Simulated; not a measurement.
# S6Cs4, r2SCAN: a self-consistent calculation at fixed positions

Program: an electronic-structure code (development build), plane waves with its own PAW datasets. The cell is strained, with displaced atoms. It was generated, and needn't be a real material.

## Input

Lengths are in Å, energies in eV and positions fractional. Keys for the starting density, mixing and convergence are left out.

```yaml
crystal:
  lattice:
    - [3.817568, 5.407396, 0.011523]
    - [3.768953, -5.373122, -0.0287]
    - [0.018065, -0.029824, -8.008727]
  atoms:
    - { symbol: S, position: [0.814573, 0.199964, 0.005001] }
    - { symbol: S, position: [0.218399, 0.821995, 0.50496] }
    - { symbol: Cs, position: [0.14601, 0.904797, 0.061704] }
    - { symbol: Cs, position: [0.909788, 0.079639, 0.514023] }
    - { symbol: S, position: [0.044899, 0.346928, 0.159842] }
    - { symbol: S, position: [0.958408, 0.61505, 0.643553] }
    - { symbol: S, position: [0.629705, 0.946483, 0.145121] }
    - { symbol: S, position: [0.419104, 0.042034, 0.633129] }
    - { symbol: Cs, position: [0.533854, 0.41535, 0.337274] }
    - { symbol: Cs, position: [0.419294, 0.562319, 0.785875] }
kpoints:
  mp_grid: { grid: [3, 3, 3], shift: [0.5, 0.5, 0.0] }
magnetization:
  spin_polarized: false
scf:
  occupations: { method: fermi_dirac }
  lower_state_search: "off"
hamiltonian:
  pseudopotentials: { kind: paw }
  xc: r2scan
basis:
  ecutwfc: 500
```

## Result

- Free energy: -28187.3185 eV per cell, -2818.7318 eV per atom (its zero depends on the PAW datasets)
- Energy extrapolated to zero smearing: -28187.3184 eV per cell
- Valence electrons: 72
- k-points at the start of the run: 14
- Spin: not polarised

Electrons near each atom are the smooth valence density's integral over a sphere (radii in Å: S 1.32, Cs 1.40). The spheres may overlap, only waves up to 11 Å⁻¹ are summed, and the values aren't ionic charges.

| Atom | Electrons |
|---|---|
| S 1 | 5.73 |
| S 2 | 5.78 |
| Cs 3 | 6.71 |
| Cs 4 | 6.73 |
| S 5 | 5.60 |
| S 6 | 5.38 |
| S 7 | 5.48 |
| S 8 | 5.66 |
| Cs 9 | 6.69 |
| Cs 10 | 6.70 |

Long-wave Fourier components of the smooth valence density, as its integral over the cell times exp(-iG·r), in electrons:

| h k l | d, Å | Re | Im |
|---|---|---|---|
| 0 0 1 | 8.008 | -3.50 | -1.87 |
| 1 0 0 | 6.231 | 2.26 | -2.71 |
| 0 1 0 | 6.178 | 6.19 | -0.94 |
| 1 -1 0 | 5.390 | -5.12 | 1.76 |
| 1 0 -1 | 4.919 | -2.81 | 3.52 |
| 1 0 1 | 4.916 | 5.58 | 0.08 |
| 0 1 1 | 4.910 | -6.17 | -5.34 |
| 0 1 -1 | 4.873 | 7.34 | 0.47 |
| 1 -1 -1 | 4.487 | -3.74 | 8.71 |
| 1 -1 1 | 4.456 | 0.48 | 5.63 |
| 0 0 2 | 4.004 | 5.16 | -13.2 |
| 1 1 0 | 3.793 | 10.8 | -0.28 |
| 1 1 1 | 3.434 | -1.64 | -2.60 |
| 1 1 -1 | 3.422 | 0.39 | -1.27 |

This state isn't known to be the ground state.
